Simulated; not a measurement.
# Si2Al6, a composed functional: a self-consistent calculation at fixed positions

Program: an electronic-structure code (development build), plane waves with its own PAW datasets. The cell is a known structure type with other elements put in, then strained and with its atoms displaced. It was generated, and needn't be a real material.

## Input

Lengths are in Å, energies in eV and positions fractional. Keys for the starting density, mixing and convergence are left out.

```yaml
crystal:
  lattice:
    - [4.760101, -0.037212, 0.020548]
    - [-0.037212, 4.73107, 0.01667]
    - [0.020548, 0.01667, 4.581334]
  atoms:
    - { symbol: Si, position: [0.010292, 0.982934, 0.972965] }
    - { symbol: Si, position: [0.492608, 0.502072, 0.475878] }
    - { symbol: Al, position: [0.033019, 0.509018, 0.249715] }
    - { symbol: Al, position: [0.046077, 0.461561, 0.744986] }
    - { symbol: Al, position: [0.251482, 0.953506, 0.481771] }
    - { symbol: Al, position: [0.805213, 0.007033, 0.515885] }
    - { symbol: Al, position: [0.515315, 0.763894, 0.031107] }
    - { symbol: Al, position: [0.512496, 0.226845, 0.988544] }
kpoints:
  mp_grid: { grid: [4, 4, 4], shift: [0.0, 0.5, 0.5] }
magnetization:
  spin_polarized: false
scf:
  occupations: { method: fermi_dirac, width: 0.142 }
  lower_state_search: "off"
hamiltonian:
  pseudopotentials: { kind: paw }
  xc: { exchange: { rpbe: 0.41, slater: 0.59 }, correlation: pbe }
basis:
  ecutwfc: 420
```

## Result

- Free energy: -4320.7663 eV per cell, -540.0958 eV per atom (its zero depends on the PAW datasets)
- Energy extrapolated to zero smearing: -4320.6730 eV per cell
- Valence electrons: 26
- k-points at the start of the run: 32
- Spin: not polarised

Electrons near each atom are the smooth valence density's integral over a sphere (radii in Å: Si 1.40, Al 1.40). The spheres may overlap, only waves up to 11 Å⁻¹ are summed, and the values aren't ionic charges.

| Atom | Electrons |
|---|---|
| Si 1 | 3.88 |
| Si 2 | 3.78 |
| Al 3 | 2.76 |
| Al 4 | 2.76 |
| Al 5 | 2.82 |
| Al 6 | 2.73 |
| Al 7 | 2.75 |
| Al 8 | 2.63 |

Long-wave Fourier components of the smooth valence density, as its integral over the cell times exp(-iG·r), in electrons:

| h k l | d, Å | Re | Im |
|---|---|---|---|
| 1 0 0 | 4.760 | 0.49 | -0.94 |
| 0 1 0 | 4.731 | 0.35 | 0.42 |
| 0 0 1 | 4.581 | -0.09 | -0.17 |
| 1 -1 0 | 3.382 | 1.18 | 0.46 |
| 1 1 0 | 3.329 | 1.63 | 0.35 |
| 1 0 1 | 3.315 | 0.78 | 0.81 |
| 0 1 1 | 3.303 | 1.96 | 0.41 |
| 1 0 -1 | 3.286 | 0.98 | -0.40 |
| 0 1 -1 | 3.279 | 0.99 | -0.56 |
| 1 -1 1 | 2.722 | -0.19 | -0.10 |
| 1 -1 -1 | 2.719 | -0.06 | -0.30 |
| 1 1 1 | 2.708 | -0.46 | 0.03 |
| 1 1 -1 | 2.679 | -0.26 | 0.00 |
| 2 0 0 | 2.380 | 1.05 | -0.07 |

This state isn't known to be the ground state.
